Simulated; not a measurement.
# Mg2Si2CeB, PBEsol with spin-orbit coupling: a self-consistent calculation at fixed positions

Program: an electronic-structure code (development build), plane waves with its own PAW datasets. The cell is a crystal's, with a point defect. It was generated, and needn't be a real material.

## Input

Lengths are in Å, energies in eV and positions fractional. Keys for the starting density, mixing and convergence are left out.

```yaml
crystal:
  lattice:
    - [4.367417, 0.018665, -0.086443]
    - [0.018665, 4.299056, -0.093526]
    - [-0.117257, -0.126866, 5.888218]
  atoms:
    - { symbol: Mg, position: [0.012493, 0.501871, 0.481352] }
    - { symbol: Mg, position: [0.529242, 0.977357, 0.507904] }
    - { symbol: Si, position: [0.538755, 0.50022, 0.238953] }
    - { symbol: Si, position: [0.52168, 0.502097, 0.722014] }
    - { symbol: Ce, position: [0.030837, 0.943377, 0.993106] }
    - { symbol: B, position: [0.067143, 0.082091, 0.577207] }
kpoints:
  mp_grid: { grid: [4, 4, 3], shift: [0.0, 0.0, 0.0] }
magnetization:
  noncollinear: true
  spin_orbit: true
scf:
  occupations: { method: fermi_dirac, width: 0.0192 }
hamiltonian:
  pseudopotentials: { kind: paw_fr }
  xc: pbesol
basis:
  ecutwfc: 420
```

## Result

- Free energy: -11708.0949 eV per cell, -1951.3491 eV per atom (its zero depends on the PAW datasets)
- Energy extrapolated to zero smearing: -11708.0900 eV per cell
- Valence electrons: 43
- k-points at the start of the run: 26
- Spin: spinor wavefunctions, with every site's spin moment under 0.01 μB

Electrons near each atom are the smooth valence density's integral over a sphere (radii in Å: Mg 1.40, Si 1.40, Ce 1.40, B 1.15). The spheres may overlap, only waves up to 11 Å⁻¹ are summed, and the values aren't ionic charges.

| Atom | Electrons |
|---|---|
| Mg 1 | 9.60 |
| Mg 2 | 9.49 |
| Si 3 | 3.23 |
| Si 4 | 3.23 |
| Ce 5 | 9.26 |
| B 6 | 2.69 |

Long-wave Fourier components of the smooth valence density, as its integral over the cell times exp(-iG·r), in electrons:

| h k l | d, Å | Re | Im |
|---|---|---|---|
| 0 0 1 | 5.881 | -11.2 | 0.89 |
| 1 0 0 | 4.365 | 4.93 | -0.60 |
| 0 1 0 | 4.296 | 4.20 | 2.78 |
| 1 0 -1 | 3.573 | 3.97 | -1.08 |
| 0 1 -1 | 3.542 | 4.05 | -0.68 |
| 1 0 1 | 3.441 | 4.57 | -1.49 |
| 0 1 1 | 3.400 | 4.25 | 3.79 |
| 1 1 0 | 3.073 | -6.55 | -0.05 |
| 1 -1 0 | 3.051 | -6.30 | 0.10 |
| 0 0 2 | 2.940 | 16.9 | -0.33 |
| 1 1 -1 | 2.792 | 16.4 | -0.33 |
| 1 -1 1 | 2.711 | 15.1 | -3.49 |
| 1 -1 -1 | 2.705 | 15.2 | -5.83 |
| 1 1 1 | 2.660 | 16.6 | 1.55 |

A later search on this cell and these settings reached a lower state, so the state above isn't the ground state. An open f shell has many self-consistent states, and a run often ends in a higher one.
